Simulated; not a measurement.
# MnSi15C16, PBE +U: a self-consistent calculation at fixed positions

Program: an electronic-structure code (development build), plane waves with its own PAW datasets. The cell is a slab in vacuum. It was generated, and needn't be a real material.

## Input

Lengths are in Å, energies in eV and positions fractional. Keys for the starting density, mixing and convergence are left out.

```yaml
crystal:
  lattice:
    - [12.44296584, 0.0, 0.0]
    - [-6.22148292, 10.77592451, 0.0]
    - [0.0, 0.0, 12.0]
  atoms:
    - { symbol: Mn, position: [0.0, 0.0, 0.5], spin: 4.0 }
    - { symbol: Si, position: [0.0, 0.25, 0.5] }
    - { symbol: Si, position: [0.0, 0.5, 0.5] }
    - { symbol: Si, position: [0.0, 0.75, 0.5] }
    - { symbol: Si, position: [0.25, 0.0, 0.5] }
    - { symbol: Si, position: [0.25, 0.25, 0.5] }
    - { symbol: Si, position: [0.25, 0.5, 0.5] }
    - { symbol: Si, position: [0.25, 0.75, 0.5] }
    - { symbol: Si, position: [0.5, 0.0, 0.5] }
    - { symbol: Si, position: [0.5, 0.25, 0.5] }
    - { symbol: Si, position: [0.5, 0.5, 0.5] }
    - { symbol: Si, position: [0.5, 0.75, 0.5] }
    - { symbol: Si, position: [0.75, 0.0, 0.5] }
    - { symbol: Si, position: [0.75, 0.25, 0.5] }
    - { symbol: Si, position: [0.75, 0.5, 0.5] }
    - { symbol: Si, position: [0.75, 0.75, 0.5] }
    - { symbol: C, position: [0.08666355, 0.173327101, 0.5] }
    - { symbol: C, position: [0.083333333, 0.416666667, 0.5] }
    - { symbol: C, position: [0.083333333, 0.666666667, 0.5] }
    - { symbol: C, position: [0.08666355, 0.91333645, 0.5] }
    - { symbol: C, position: [0.333333333, 0.166666667, 0.5] }
    - { symbol: C, position: [0.333333333, 0.416666667, 0.5] }
    - { symbol: C, position: [0.333333333, 0.666666667, 0.5] }
    - { symbol: C, position: [0.333333333, 0.916666667, 0.5] }
    - { symbol: C, position: [0.583333333, 0.166666667, 0.5] }
    - { symbol: C, position: [0.583333333, 0.416666667, 0.5] }
    - { symbol: C, position: [0.583333333, 0.666666667, 0.5] }
    - { symbol: C, position: [0.583333333, 0.916666667, 0.5] }
    - { symbol: C, position: [0.833333333, 0.166666667, 0.5] }
    - { symbol: C, position: [0.833333333, 0.416666667, 0.5] }
    - { symbol: C, position: [0.833333333, 0.666666667, 0.5] }
    - { symbol: C, position: [0.826672899, 0.91333645, 0.5] }
kpoints:
  mp_grid: { grid: [2, 2, 1], shift: [0.0, 0.0, 0.0] }
magnetization:
  spin_polarized: true
scf:
  occupations: { method: fermi_dirac, width: 0.0136 }
hamiltonian:
  pseudopotentials: { kind: paw }
  xc: pbe
  hubbard:
    projectors: all-electron-ortho-atomic
    sites: [{ species: Mn, l: d, u_eff: 6.8 }]
basis:
  ecutwfc: 420
total_charge: -1
```

## Result

- Free energy: -17435.5480 eV per cell, -544.8609 eV per atom (its zero depends on the PAW datasets)
- Energy extrapolated to zero smearing: -17435.5447 eV per cell
- Valence electrons: 140
- k-points at the start of the run: 4 (the crystal's symmetry wasn't imposed)
- Spin: collinear
- Total spin moment of the cell: about 4.0 μB

Electrons near each atom are the smooth valence density's integral over a sphere (radii in Å: Mn 1.40, Si 1.40, C 1.06). The spheres may overlap, only waves up to 11 Å⁻¹ are summed, and the values aren't ionic charges. The spin moments are the program's own, from other spheres that don't overlap.

| Atom | Electrons | Spin moment, μB |
|---|---|---|
| Mn 1 | 15.02 | 3.44 |
| Si 2 | 4.45 | 0.01 |
| Si 3 | 4.38 | 0.00 |
| Si 4 | 4.45 | 0.01 |
| Si 5 | 4.45 | 0.01 |
| Si 6 | 4.45 | 0.01 |
| Si 7 | 4.37 | 0.00 |
| Si 8 | 4.37 | 0.00 |
| Si 9 | 4.38 | 0.00 |
| Si 10 | 4.38 | 0.00 |
| Si 11 | 4.38 | 0.00 |
| Si 12 | 4.37 | 0.00 |
| Si 13 | 4.45 | 0.01 |
| Si 14 | 4.38 | 0.00 |
| Si 15 | 4.38 | 0.00 |
| Si 16 | 4.45 | 0.01 |
| C 17 | 4.18 | -0.14 |
| C 18 | 4.17 | -0.01 |
| C 19 | 4.17 | -0.01 |
| C 20 | 4.18 | -0.14 |
| C 21 | 4.18 | 0.00 |
| C 22 | 4.17 | -0.01 |
| C 23 | 4.18 | 0.00 |
| C 24 | 4.17 | -0.01 |
| C 25 | 4.18 | 0.00 |
| C 26 | 4.18 | 0.00 |
| C 27 | 4.17 | -0.01 |
| C 28 | 4.17 | -0.01 |
| C 29 | 4.18 | 0.00 |
| C 30 | 4.18 | 0.00 |
| C 31 | 4.18 | 0.00 |
| C 32 | 4.18 | -0.14 |

Eigenvalues of the Hubbard occupation matrices (spin up; spin down):

- Mn 1 3d: 0.90 0.90 0.97 0.99 0.99; 0.04 0.05 0.05 0.17 0.17

Long-wave Fourier components of the smooth valence density, as its integral over the cell times exp(-iG·r), in electrons:

| h k l | d, Å | Re | Im |
|---|---|---|---|
| 0 0 1 | 12.000 | -133 | 0.00 |
| 1 0 0 | 10.776 | 10.7 | -0.08 |
| 1 -1 0 | 10.776 | 10.7 | 0.08 |
| 0 1 0 | 10.776 | 10.7 | 0.09 |
| 1 0 1 | 8.018 | -10.6 | 0.08 |
| 1 0 -1 | 8.018 | -10.6 | 0.08 |
| 1 -1 1 | 8.018 | -10.6 | -0.08 |
| 1 -1 -1 | 8.018 | -10.6 | -0.08 |
| 0 1 1 | 8.018 | -10.6 | -0.08 |
| 0 1 -1 | 8.018 | -10.6 | -0.08 |
| 2 -1 0 | 6.221 | 10.1 | 0.00 |
| 1 1 0 | 6.221 | 10.1 | 0.00 |
| 1 -2 0 | 6.221 | 10.1 | 0.00 |
| 0 0 2 | 6.000 | 113 | 0.00 |

This state isn't known to be the ground state.
